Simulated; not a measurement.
# Rb3F6Hg, r2SCAN: a self-consistent calculation at fixed positions

Program: an electronic-structure code (development build), plane waves with its own PAW datasets. The cell is a known structure type with other elements put in, at an estimated volume. It was generated, and needn't be a real material.

## Input

Lengths are in Å, energies in eV and positions fractional. Keys for the starting density, mixing and convergence are left out.

```yaml
crystal:
  lattice:
    - [0.0, 6.460429, 0.0]
    - [6.460429, 0.0, 0.0]
    - [3.230215, 3.230215, -4.664766]
  atoms:
    - { symbol: Rb, position: [0.5, 0.5, 0.0] }
    - { symbol: F, position: [0.21, 0.21, 0.58] }
    - { symbol: F, position: [0.79, 0.79, 0.42] }
    - { symbol: Rb, position: [0.75, 0.25, 0.5] }
    - { symbol: Rb, position: [0.25, 0.75, 0.5] }
    - { symbol: F, position: [0.0, 0.29, 0.0] }
    - { symbol: F, position: [0.29, 0.0, 0.0] }
    - { symbol: F, position: [0.0, 0.71, 0.0] }
    - { symbol: F, position: [0.71, 0.0, 0.0] }
    - { symbol: Hg, position: [0.0, 0.0, 0.0] }
kpoints:
  mp_grid: { grid: [4, 4, 4], shift: [0.0, 0.0, 0.0] }
magnetization:
  spin_polarized: false
scf:
  occupations: { method: fermi_dirac }
  lower_state_search: "off"
hamiltonian:
  pseudopotentials: { kind: paw }
  xc: r2scan
basis:
  ecutwfc: 500
```

## Result

- Free energy: -28521.1694 eV per cell, -2852.1169 eV per atom (its zero depends on the PAW datasets)
- Energy extrapolated to zero smearing: -28521.1113 eV per cell
- Valence electrons: 89
- k-points at the start of the run: 13
- Spin: not polarised

Electrons near each atom are the smooth valence density's integral over a sphere (radii in Å: Rb 1.40, F 0.96, Hg 1.40). The spheres may overlap, only waves up to 11 Å⁻¹ are summed, and the values aren't ionic charges.

| Atom | Electrons |
|---|---|
| Rb 1 | 7.45 |
| F 2 | 6.80 |
| F 3 | 6.80 |
| Rb 4 | 7.49 |
| Rb 5 | 7.49 |
| F 6 | 6.82 |
| F 7 | 6.82 |
| F 8 | 6.82 |
| F 9 | 6.82 |
| Hg 10 | 20.09 |

Long-wave Fourier components of the smooth valence density, as its integral over the cell times exp(-iG·r), in electrons:

| h k l | d, Å | Re | Im |
|---|---|---|---|
| 0 1 0 | 5.311 | 23.3 | 0.00 |
| 1 0 0 | 5.311 | 23.3 | 0.00 |
| 0 1 1 | 5.311 | 23.3 | 0.00 |
| 1 0 1 | 5.311 | 23.3 | 0.00 |
| 0 0 1 | 4.665 | 24.1 | 0.00 |
| 1 1 1 | 4.568 | 16.1 | 0.00 |
| 1 -1 0 | 4.568 | 16.1 | 0.00 |
| 1 1 0 | 3.264 | 11.0 | 0.00 |
| 1 -1 1 | 3.264 | 11.0 | 0.00 |
| 1 -1 -1 | 3.264 | 11.0 | 0.00 |
| 1 1 2 | 3.264 | 11.0 | 0.00 |
| 0 2 1 | 3.230 | 40.0 | 0.00 |
| 2 0 1 | 3.230 | 40.0 | 0.00 |
| 0 1 -1 | 2.802 | 8.56 | 0.00 |

This state isn't known to be the ground state.
